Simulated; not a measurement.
# OCAsH2, r2SCAN: a self-consistent calculation at fixed positions

Program: an electronic-structure code (development build), plane waves with its own PAW datasets. The system is an isolated atom, molecule or cluster in a periodic box.

## Input

Lengths are in Å, energies in eV and positions fractional. Keys for the starting density, mixing and convergence are left out.

```yaml
crystal:
  lattice:
    - [11.278182, 0.0, 0.0]
    - [0.0, 11.161095, 0.0]
    - [0.0, 0.0, 10.961798]
  atoms:
    - { symbol: O, position: [0.615035595, 0.401847122, 0.466055939] }
    - { symbol: C, position: [0.520852398, 0.396259471, 0.411115259], spin: 1.0 }
    - { symbol: As, position: [0.384964405, 0.479243759, 0.464775063] }
    - { symbol: H, position: [0.414593258, 0.603740529, 0.414194438] }
    - { symbol: H, position: [0.424363451, 0.510104184, 0.588884741] }
kpoints:
  mp_grid: { grid: [1, 1, 1], shift: [0.0, 0.0, 0.0] }
magnetization:
  spin_polarized: true
scf:
  occupations: { method: fermi_dirac }
hamiltonian:
  pseudopotentials: { kind: paw }
  xc: r2scan
basis:
  ecutwfc: 500
```

## Result

- Free energy: -5712.7301 eV per cell, -1142.5460 eV per atom (its zero depends on the PAW datasets)
- Energy extrapolated to zero smearing: -5712.7300 eV per cell
- Valence electrons: 27
- k-points at the start of the run: 1
- Spin: collinear
- Total spin moment of the cell: about 1.0 μB

Electrons near each atom are the smooth valence density's integral over a sphere (radii in Å: O 0.95, C 1.06, As 1.40, H 0.66). The spheres may overlap, only waves up to 11 Å⁻¹ are summed, and the values aren't ionic charges. The spin moments are the program's own, from other spheres that don't overlap.

| Atom | Electrons | Spin moment, μB |
|---|---|---|
| O 1 | 5.86 | 0.17 |
| C 2 | 4.57 | 0.13 |
| As 3 | 14.61 | 0.02 |
| H 4 | 0.68 | 0.00 |
| H 5 | 0.73 | 0.01 |

Long-wave Fourier components of the smooth valence density, as its integral over the cell times exp(-iG·r), in electrons:

| h k l | d, Å | Re | Im |
|---|---|---|---|
| 1 0 0 | 11.278 | -20.7 | -6.01 |
| 0 1 0 | 11.161 | -23.9 | -7.04 |
| 0 0 1 | 10.962 | -24.7 | -6.44 |
| 1 1 0 | 7.933 | 19.8 | 12.0 |
| 1 -1 0 | 7.933 | 16.6 | 0.91 |
| 1 0 1 | 7.861 | 17.8 | 10.7 |
| 1 0 -1 | 7.861 | 19.8 | 0.51 |
| 0 1 1 | 7.821 | 19.9 | 11.8 |
| 0 1 -1 | 7.821 | 24.0 | 0.95 |
| 1 1 1 | 6.427 | -15.3 | -15.7 |
| 1 1 -1 | 6.427 | -20.9 | -6.27 |
| 1 -1 1 | 6.427 | -15.8 | -4.82 |
| 1 -1 -1 | 6.427 | -14.5 | 2.75 |
| 2 0 0 | 5.639 | 6.31 | 8.05 |

This state isn't known to be the ground state.
